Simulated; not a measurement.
# Dy4Ge4Al2, LDA +U: a self-consistent calculation at fixed positions

Program: an electronic-structure code (development build), plane waves with its own PAW datasets. The cell matches entry 2208444 of the Crystallography Open Database, at 1.003 times its volume per atom.

## Input

Lengths are in Å, energies in eV and positions fractional. Keys for the starting density, mixing and convergence are left out.

```yaml
crystal:
  lattice:
    - [7.02678523, 0.0, 0.0]
    - [0.0, 7.02678523, 0.0]
    - [0.0, 0.0, 4.29575943]
  atoms:
    - { symbol: Dy, position: [0.17662, 0.67662, 0.5] }
    - { symbol: Dy, position: [0.32338, 0.17662, 0.5] }
    - { symbol: Dy, position: [0.82338, 0.32338, 0.5] }
    - { symbol: Dy, position: [0.67662, 0.82338, 0.5] }
    - { symbol: Ge, position: [0.6275, 0.1275, 0.0] }
    - { symbol: Ge, position: [0.8725, 0.6275, 0.0] }
    - { symbol: Ge, position: [0.3725, 0.8725, 0.0] }
    - { symbol: Ge, position: [0.1275, 0.3725, 0.0] }
    - { symbol: Al, position: [0.0, 0.0, 0.0] }
    - { symbol: Al, position: [0.5, 0.5, 0.0] }
kpoints:
  mp_grid: { grid: [3, 3, 4], shift: [0.0, 0.0, 0.5] }
magnetization:
  spin_polarized: false
scf:
  occupations: { method: fermi_dirac }
hamiltonian:
  pseudopotentials: { kind: paw }
  xc: lda
  hubbard:
    projectors: all-electron-ortho-atomic
    sites: [{ species: Dy, l: f, u_eff: 4.07 }]
basis:
  ecutwfc: 420
```

## Result

- Free energy: -59436.0687 eV per cell, -5943.6069 eV per atom (its zero depends on the PAW datasets)
- Energy extrapolated to zero smearing: -59435.9464 eV per cell
- Valence electrons: 142
- k-points at the start of the run: 6
- Spin: not polarised

Electrons near each atom are the smooth valence density's integral over a sphere (radii in Å: Dy 1.40, Ge 1.40, Al 1.40). The spheres may overlap, only waves up to 11 Å⁻¹ are summed, and the values aren't ionic charges.

| Atom | Electrons |
|---|---|
| Dy 1 | 18.02 |
| Dy 2 | 18.02 |
| Dy 3 | 18.02 |
| Dy 4 | 18.02 |
| Ge 5 | 13.13 |
| Ge 6 | 13.13 |
| Ge 7 | 13.13 |
| Ge 8 | 13.13 |
| Al 9 | 1.90 |
| Al 10 | 1.90 |

Eigenvalues of the Hubbard occupation matrices (for one spin):

- Dy 1 4f: 0.00 0.01 0.93 0.98 0.99 0.99 0.99
- Dy 2 4f: 0.00 0.01 0.93 0.98 0.99 0.99 0.99
- Dy 3 4f: 0.00 0.01 0.93 0.98 0.99 0.99 0.99
- Dy 4 4f: 0.00 0.01 0.93 0.98 0.99 0.99 0.99

Long-wave Fourier components of the smooth valence density, as the integral over the cell of the density times exp(-iG·r), in electrons:

| h k l | d, Å | Re | Im |
|---|---|---|---|
| 1 1 0 | 4.969 | -33.0 | 0.00 |
| 1 -1 0 | 4.969 | -33.0 | 0.00 |
| 0 0 1 | 4.296 | -13.9 | 0.00 |
| 0 2 0 | 3.513 | -33.6 | 0.00 |
| 2 0 0 | 3.513 | -33.6 | 0.00 |
| 1 1 1 | 3.250 | -7.67 | 0.00 |
| 1 1 -1 | 3.250 | -7.67 | 0.00 |
| 1 -1 1 | 3.250 | -7.67 | 0.00 |
| 1 -1 -1 | 3.250 | -7.67 | 0.00 |
| 1 2 0 | 3.143 | -8.67 | 0.00 |
| 1 -2 0 | 3.143 | 8.67 | 0.00 |
| 2 1 0 | 3.143 | 8.67 | 0.00 |
| 2 -1 0 | 3.143 | -8.67 | 0.00 |
| 0 2 1 | 2.720 | 27.9 | 0.00 |

This state isn't known to be the ground state. Spin polarisation was switched off, and a magnetic state may lie much lower.
